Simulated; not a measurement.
# S4SiInCd, a composed functional: a self-consistent calculation at fixed positions

Program: an electronic-structure code (development build), plane waves with its own PAW datasets. The cell is a known structure type with other elements put in, at an estimated volume. It was generated, and needn't be a real material.

## Input

Lengths are in Å, energies in eV and positions fractional. Keys for the starting density, mixing and convergence are left out.

```yaml
crystal:
  lattice:
    - [3.910537, 0.0, 0.0]
    - [-1.955269, 3.386625, 0.0]
    - [0.0, 0.0, 12.710494]
  atoms:
    - { symbol: S, position: [0.0, 0.0, 0.342] }
    - { symbol: S, position: [0.3333, 0.6667, 0.102] }
    - { symbol: Si, position: [0.3333, 0.6667, 0.286] }
    - { symbol: In, position: [0.3333, 0.6667, 0.804] }
    - { symbol: Cd, position: [0.0, 0.0, 0.537] }
    - { symbol: S, position: [0.6667, 0.3333, 0.923] }
    - { symbol: S, position: [0.3333, 0.6667, 0.611] }
kpoints:
  mp_grid: { grid: [5, 5, 2], shift: [0.0, 0.0, 0.0] }
magnetization:
  spin_polarized: false
scf:
  occupations: { method: fermi_dirac }
  lower_state_search: "off"
hamiltonian:
  pseudopotentials: { kind: paw }
  xc: { exchange: r2scan, correlation: pbesol }
basis:
  ecutwfc: 500
```

## Result

- Free energy: -18174.0598 eV per cell, -2596.2943 eV per atom (its zero depends on the PAW datasets)
- Energy extrapolated to zero smearing: -18174.0280 eV per cell
- Valence electrons: 61
- k-points at the start of the run: 18
- Spin: not polarised

Electrons near each atom are the smooth valence density's integral over a sphere (radii in Å: S 1.32, Si 1.40, In 1.40, Cd 1.40). The spheres may overlap, only waves up to 11 Å⁻¹ are summed, and the values aren't ionic charges.

| Atom | Electrons |
|---|---|
| S 1 | 5.45 |
| S 2 | 5.08 |
| Si 3 | 3.23 |
| In 4 | 11.31 |
| Cd 5 | 18.89 |
| S 6 | 5.09 |
| S 7 | 5.56 |

Long-wave Fourier components of the smooth valence density, as its integral over the cell times exp(-iG·r), in electrons:

| h k l | d, Å | Re | Im |
|---|---|---|---|
| 0 0 1 | 12.710 | -13.3 | 10.7 |
| 0 0 2 | 6.355 | 8.00 | -1.05 |
| 0 0 3 | 4.237 | -14.4 | 9.71 |
| 1 -1 0 | 3.387 | 8.09 | 11.1 |
| 0 1 0 | 3.387 | 8.11 | 11.1 |
| 1 0 0 | 3.387 | 8.11 | -11.1 |
| 1 -1 1 | 3.272 | -22.4 | -3.48 |
| 1 -1 -1 | 3.272 | -13.5 | 3.04 |
| 1 0 1 | 3.272 | -13.5 | -3.03 |
| 1 0 -1 | 3.272 | -22.4 | 3.48 |
| 0 1 1 | 3.272 | -22.4 | -3.48 |
| 0 1 -1 | 3.272 | -13.5 | 3.03 |
| 0 0 4 | 3.178 | 2.06 | -21.8 |
| 1 -1 2 | 2.989 | 14.9 | -10.8 |

This state isn't known to be the ground state.
